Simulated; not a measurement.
# Ni3Zn3Nd3, PBE: a self-consistent calculation at fixed positions

Program: an electronic-structure code (development build), plane waves with its own PAW datasets. The cell is a known structure type with other elements put in, then strained and with its atoms displaced. It was generated, and needn't be a real material.

## Input

Lengths are in Å, energies in eV and positions fractional. Keys for the starting density, mixing and convergence are left out.

```yaml
crystal:
  lattice:
    - [7.376077, 0.045822, -0.099912]
    - [-3.648355, 6.465407, -0.009676]
    - [-0.054909, -0.037842, 4.014789]
  atoms:
    - { symbol: Ni, position: [0.332375, 0.652068, 0.471847] }
    - { symbol: Ni, position: [0.666594, 0.339456, 0.477953] }
    - { symbol: Zn, position: [0.223418, 0.006267, 0.519651] }
    - { symbol: Zn, position: [0.742292, 0.740908, 0.514131] }
    - { symbol: Zn, position: [0.982395, 0.223886, 0.508593] }
    - { symbol: Ni, position: [0.980494, 0.002328, 0.978966] }
    - { symbol: Nd, position: [0.590892, 0.010173, 0.987078] }
    - { symbol: Nd, position: [0.41857, 0.400223, 0.007105] }
    - { symbol: Nd, position: [0.003738, 0.574219, 0.989431] }
kpoints:
  mp_grid: { grid: [3, 3, 5], shift: [0.5, 0.0, 0.5] }
magnetization:
  spin_polarized: false
scf:
  occupations: { method: fermi_dirac }
  lower_state_search: "off"
hamiltonian:
  pseudopotentials: { kind: paw }
  xc: pbe
basis:
  ecutwfc: 420
```

## Result

- Free energy: -49467.4128 eV per cell, -5496.3792 eV per atom (its zero depends on the PAW datasets)
- Energy extrapolated to zero smearing: -49466.5014 eV per cell
- Valence electrons: 132
- k-points at the start of the run: 23
- Spin: not polarised

Electrons near each atom are the smooth valence density's integral over a sphere (radii in Å: Ni 1.38, Zn 1.40, Nd 1.40). The spheres may overlap, only waves up to 11 Å⁻¹ are summed, and the values aren't ionic charges.

| Atom | Electrons |
|---|---|
| Ni 1 | 17.39 |
| Ni 2 | 17.49 |
| Zn 3 | 11.13 |
| Zn 4 | 11.16 |
| Zn 5 | 11.21 |
| Ni 6 | 17.46 |
| Nd 7 | 11.50 |
| Nd 8 | 11.53 |
| Nd 9 | 11.48 |

Long-wave Fourier components of the smooth valence density, as its integral over the cell times exp(-iG·r), in electrons:

| h k l | d, Å | Re | Im |
|---|---|---|---|
| 0 1 0 | 6.487 | 2.11 | -3.40 |
| 1 0 0 | 6.444 | 3.91 | 3.69 |
| 1 -1 0 | 6.378 | 6.46 | 2.12 |
| 0 0 1 | 4.013 | -17.6 | 0.69 |
| 1 1 0 | 3.750 | 28.6 | -0.56 |
| 1 -2 0 | 3.711 | 28.3 | -0.11 |
| 2 -1 0 | 3.687 | 23.3 | 4.88 |
| 1 0 -1 | 3.458 | 14.0 | -4.31 |
| 0 1 -1 | 3.441 | 15.2 | -7.06 |
| 1 -1 -1 | 3.419 | 8.94 | -2.49 |
| 0 1 1 | 3.385 | 14.7 | 5.07 |
| 1 -1 1 | 3.375 | 10.5 | 4.79 |
| 1 0 1 | 3.357 | 12.1 | 5.84 |
| 0 2 0 | 3.244 | 8.61 | -5.40 |

This state isn't known to be the ground state.
